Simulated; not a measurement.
# Si4Co2Tb2, a composed functional: a self-consistent calculation at fixed positions

Program: an electronic-structure code (development build), plane waves with its own PAW datasets. The cell is strained, with displaced atoms. It was generated, and needn't be a real material.

## Input

Lengths are in Å, energies in eV and positions fractional. Keys for the starting density, mixing and convergence are left out.

```yaml
crystal:
  lattice:
    - [4.041131, 0.025969, -0.038291]
    - [1.968081, -8.035591, -0.009782]
    - [0.037702, 0.004562, -3.934045]
  atoms:
    - { symbol: Si, position: [0.75089, 0.496906, 0.737727] }
    - { symbol: Si, position: [0.245415, 0.50164, 0.244303] }
    - { symbol: Co, position: [0.342523, 0.359976, 0.76277] }
    - { symbol: Co, position: [0.669144, 0.655873, 0.251988] }
    - { symbol: Tb, position: [0.084371, 0.793863, 0.758302] }
    - { symbol: Tb, position: [0.88743, 0.204672, 0.227704] }
    - { symbol: Si, position: [0.440656, 0.109822, 0.763833] }
    - { symbol: Si, position: [0.548286, 0.882252, 0.227648] }
kpoints:
  mp_grid: { grid: [5, 3, 5], shift: [0.5, 0.0, 0.5] }
magnetization:
  spin_polarized: false
scf:
  occupations: { method: fermi_dirac }
  lower_state_search: "off"
hamiltonian:
  pseudopotentials: { kind: paw }
  xc: { exchange: pbe, correlation: vwn5 }
basis:
  ecutwfc: 420
```

## Result

- Free energy: -32943.3654 eV per cell, -4117.9207 eV per atom (its zero depends on the PAW datasets)
- Energy extrapolated to zero smearing: -32942.9166 eV per cell
- Valence electrons: 88
- k-points at the start of the run: 38
- Spin: not polarised

Electrons near each atom are the smooth valence density's integral over a sphere (radii in Å: Si 1.40, Co 1.39, Tb 1.40). The spheres may overlap, only waves up to 11 Å⁻¹ are summed, and the values aren't ionic charges.

| Atom | Electrons |
|---|---|
| Si 1 | 3.75 |
| Si 2 | 3.74 |
| Co 3 | 17.58 |
| Co 4 | 17.64 |
| Tb 5 | 16.99 |
| Tb 6 | 16.98 |
| Si 7 | 3.83 |
| Si 8 | 4.42 |

Long-wave Fourier components of the smooth valence density, as its integral over the cell times exp(-iG·r), in electrons:

| h k l | d, Å | Re | Im |
|---|---|---|---|
| 0 1 0 | 8.048 | -11.4 | 1.12 |
| 0 2 0 | 4.024 | -27.5 | 0.66 |
| 0 0 1 | 3.933 | 4.05 | 0.10 |
| 1 0 0 | 3.931 | 4.14 | 2.43 |
| 1 1 0 | 3.907 | 7.32 | 2.74 |
| 0 1 -1 | 3.537 | 1.23 | -0.94 |
| 0 1 1 | 3.531 | -0.30 | -3.11 |
| 1 -1 0 | 3.248 | 16.8 | -0.34 |
| 1 2 0 | 3.208 | 14.7 | -4.53 |
| 0 2 -1 | 2.816 | 31.3 | -1.66 |
| 0 2 1 | 2.810 | -35.2 | 2.95 |
| 1 0 1 | 2.807 | 33.3 | 0.10 |
| 1 1 1 | 2.797 | -33.7 | 1.52 |
| 1 0 -1 | 2.754 | -31.0 | -0.80 |

This state isn't known to be the ground state.
